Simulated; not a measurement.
# NbCrF6, r2SCAN: a self-consistent calculation at fixed positions

Program: an electronic-structure code (development build), plane waves with its own PAW datasets. The cell is strained, with displaced atoms. It was generated, and needn't be a real material.

## Input

Lengths are in Å, energies in eV and positions fractional. Keys for the starting density, mixing and convergence are left out.

```yaml
crystal:
  lattice:
    - [0.04915, 5.796134, -0.076522]
    - [5.3778, 0.04915, 0.040798]
    - [2.682351, 2.981019, -4.333561]
  atoms:
    - { symbol: Nb, position: [0.997771, 0.994374, 0.007322] }
    - { symbol: Cr, position: [0.493712, 0.497468, 0.004584] }
    - { symbol: F, position: [0.238791, 0.242848, 0.004959] }
    - { symbol: F, position: [0.253234, 0.760933, 0.991622] }
    - { symbol: F, position: [0.758769, 0.75844, 0.997805] }
    - { symbol: F, position: [0.751809, 0.244104, 0.003197] }
    - { symbol: F, position: [0.215908, 0.21108, 0.572835] }
    - { symbol: F, position: [0.789199, 0.784253, 0.431617] }
kpoints:
  mp_grid: { grid: [4, 4, 4], shift: [0.5, 0.0, 0.0] }
magnetization:
  spin_polarized: true
scf:
  occupations: { method: fermi_dirac, width: 0.0429 }
hamiltonian:
  pseudopotentials: { kind: paw }
  xc: r2scan
basis:
  ecutwfc: 500
```

## Result

- Free energy: -12811.2280 eV per cell, -1601.4035 eV per atom (its zero depends on the PAW datasets)
- Energy extrapolated to zero smearing: -12811.2250 eV per cell
- Valence electrons: 69
- k-points at the start of the run: 32
- Spin: collinear
- Total spin moment of the cell: about 3.0 μB

Electrons near each atom are the smooth valence density's integral over a sphere (radii in Å: Nb 1.40, Cr 1.40, F 0.96). The spheres may overlap, only waves up to 11 Å⁻¹ are summed, and the values aren't ionic charges. The spin moments are the program's own, from other spheres that don't overlap.

| Atom | Electrons | Spin moment, μB |
|---|---|---|
| Nb 1 | 12.48 | -0.39 |
| Cr 2 | 13.15 | 3.11 |
| F 3 | 6.81 | -0.02 |
| F 4 | 6.83 | -0.02 |
| F 5 | 6.81 | -0.03 |
| F 6 | 6.81 | -0.02 |
| F 7 | 6.79 | 0.03 |
| F 8 | 6.81 | 0.03 |

Long-wave Fourier components of the smooth valence density, as the integral over the cell of the density times exp(-iG·r), in electrons:

| h k l | d, Å | Re | Im |
|---|---|---|---|
| 1 0 1 | 4.871 | 1.63 | -0.48 |
| 1 0 0 | 4.751 | 1.62 | -0.37 |
| 0 1 0 | 4.595 | 2.09 | 0.15 |
| 0 1 1 | 4.532 | 1.11 | 0.06 |
| 0 0 1 | 4.314 | 33.7 | -0.46 |
| 1 1 1 | 3.977 | 31.4 | 0.00 |
| 1 -1 0 | 3.906 | 31.1 | -0.16 |
| 1 -1 1 | 2.939 | 5.92 | -0.19 |
| 1 1 2 | 2.935 | 5.83 | 0.16 |
| 1 1 0 | 2.913 | 5.92 | 0.47 |
| 2 0 1 | 2.897 | 4.77 | -0.05 |
| 1 -1 -1 | 2.855 | 5.67 | 1.19 |
| 0 2 1 | 2.688 | 4.32 | 0.67 |
| 1 0 2 | 2.604 | -8.04 | -0.03 |

This state isn't known to be the ground state.
